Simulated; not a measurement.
# RbZn4Al3, a composed functional: a self-consistent calculation at fixed positions

Program: an electronic-structure code (development build), plane waves with its own PAW datasets. The cell is a known structure type with other elements put in, at an estimated volume. It was generated, and needn't be a real material.

## Input

Lengths are in Å, energies in eV and positions fractional. Keys for the starting density, mixing and convergence are left out.

```yaml
crystal:
  lattice:
    - [4.020169, 0.0, 0.0]
    - [0.0, 4.020169, 0.0]
    - [0.0, 0.0, 9.971936]
  atoms:
    - { symbol: Rb, position: [0.0, 0.0, 0.5] }
    - { symbol: Zn, position: [0.0, 0.5, 0.15773] }
    - { symbol: Zn, position: [0.5, 0.0, 0.15773] }
    - { symbol: Zn, position: [0.0, 0.5, 0.84227] }
    - { symbol: Zn, position: [0.5, 0.0, 0.84227] }
    - { symbol: Al, position: [0.5, 0.5, 0.28642] }
    - { symbol: Al, position: [0.5, 0.5, 0.71358] }
    - { symbol: Al, position: [0.0, 0.0, 0.0] }
kpoints:
  mp_grid: { grid: [5, 5, 2], shift: [0.5, 0.5, 0.5] }
magnetization:
  spin_polarized: false
scf:
  occupations: { method: fermi_dirac }
  lower_state_search: "off"
hamiltonian:
  pseudopotentials: { kind: paw }
  xc:
    exchange: { pbe: { weight: 1.0, kappa: 0.692, mu: 0.2181 } }
    correlation: pbe
basis:
  ecutwfc: 420
```

## Result

- Free energy: -18138.5585 eV per cell, -2267.3198 eV per atom (its zero depends on the PAW datasets)
- Energy extrapolated to zero smearing: -18138.5084 eV per cell
- Valence electrons: 66
- k-points at the start of the run: 6
- Spin: not polarised

Electrons near each atom are the smooth valence density's integral over a sphere (radii in Å: Rb 1.40, Zn 1.40, Al 1.40). The spheres may overlap, only waves up to 11 Å⁻¹ are summed, and the values aren't ionic charges.

| Atom | Electrons |
|---|---|
| Rb 1 | 7.44 |
| Zn 2 | 11.46 |
| Zn 3 | 11.46 |
| Zn 4 | 11.46 |
| Zn 5 | 11.46 |
| Al 6 | 2.25 |
| Al 7 | 2.25 |
| Al 8 | 2.35 |

Long-wave Fourier components of the smooth valence density, as its integral over the cell times exp(-iG·r), in electrons:

| h k l | d, Å | Re | Im |
|---|---|---|---|
| 0 0 1 | 9.972 | 18.5 | 0.00 |
| 0 0 2 | 4.986 | -11.5 | 0.00 |
| 0 1 0 | 4.020 | 4.37 | 0.00 |
| 1 0 0 | 4.020 | 4.37 | 0.00 |
| 0 1 1 | 3.729 | -3.82 | 0.00 |
| 0 1 -1 | 3.729 | -3.82 | 0.00 |
| 1 0 1 | 3.729 | -3.82 | 0.00 |
| 1 0 -1 | 3.729 | -3.82 | 0.00 |
| 0 0 3 | 3.324 | -38.0 | 0.00 |
| 0 1 2 | 3.130 | 5.99 | 0.00 |
| 0 1 -2 | 3.130 | 5.99 | 0.00 |
| 1 0 2 | 3.130 | 5.99 | 0.00 |
| 1 0 -2 | 3.130 | 5.99 | 0.00 |
| 1 1 0 | 2.843 | -27.6 | 0.00 |

This state isn't known to be the ground state.
